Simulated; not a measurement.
# Ba2CuBrO2, r2SCAN: a self-consistent calculation at fixed positions

Program: an electronic-structure code (development build), plane waves with its own PAW datasets. The cell is strained, with displaced atoms. It was generated, and needn't be a real material.

## Input

Lengths are in Å, energies in eV and positions fractional. Keys for the starting density, mixing and convergence are left out.

```yaml
crystal:
  lattice:
    - [3.98636, 0.036626, 0.095483]
    - [-1.961461, 3.863765, -0.096253]
    - [-1.763903, 1.147408, 9.587216]
  atoms:
    - { symbol: Ba, position: [0.742997, 0.255432, 0.24139] }
    - { symbol: Ba, position: [0.240828, 0.730513, 0.760464] }
    - { symbol: Cu, position: [0.50224, 0.506874, 0.498558] }
    - { symbol: Br, position: [0.999774, 0.999331, 0.003095] }
    - { symbol: O, position: [0.436846, 0.558204, 0.314992] }
    - { symbol: O, position: [0.561468, 0.447459, 0.681871] }
kpoints:
  mp_grid: { grid: [5, 5, 2], shift: [0.5, 0.5, 0.5] }
magnetization:
  spin_polarized: true
scf:
  occupations: { method: fermi_dirac }
hamiltonian:
  pseudopotentials: { kind: paw }
  xc: r2scan
basis:
  ecutwfc: 500
```

## Result

- Free energy: -22498.1872 eV per cell, -3749.6979 eV per atom (its zero depends on the PAW datasets)
- Energy extrapolated to zero smearing: -22498.1872 eV per cell
- Valence electrons: 58
- k-points at the start of the run: 25
- Spin: collinear, with every site's spin moment under 0.01 μB

Electrons near each atom are the smooth valence density's integral over a sphere (radii in Å: Ba 1.40, Cu 1.40, Br 1.40, O 0.95). The spheres may overlap, only waves up to 11 Å⁻¹ are summed, and the values aren't ionic charges.

| Atom | Electrons |
|---|---|
| Ba 1 | 7.43 |
| Ba 2 | 7.43 |
| Cu 3 | 19.37 |
| Br 4 | 6.18 |
| O 5 | 5.73 |
| O 6 | 5.74 |

Long-wave Fourier components of the smooth valence density, as its integral over the cell times exp(-iG·r), in electrons:

| h k l | d, Å | Re | Im |
|---|---|---|---|
| 0 0 1 | 9.641 | -15.7 | -0.35 |
| 0 0 2 | 4.820 | 2.03 | 0.10 |
| 0 1 0 | 3.860 | -22.4 | 0.85 |
| 0 1 1 | 3.723 | 17.4 | -1.02 |
| 1 0 0 | 3.556 | -21.0 | 0.18 |
| 1 -1 -1 | 3.470 | -20.8 | -0.37 |
| 1 -1 0 | 3.461 | 17.7 | 0.55 |
| 0 1 -1 | 3.458 | 28.4 | -0.31 |
| 1 0 -1 | 3.442 | 17.5 | -0.80 |
| 1 0 1 | 3.240 | 26.4 | 0.22 |
| 0 0 3 | 3.214 | -4.04 | -0.30 |
| 0 1 2 | 3.184 | -8.39 | 0.26 |
| 1 -1 -2 | 3.099 | 25.1 | 0.41 |
| 1 -1 1 | 3.079 | -9.58 | -0.53 |

This state isn't known to be the ground state.
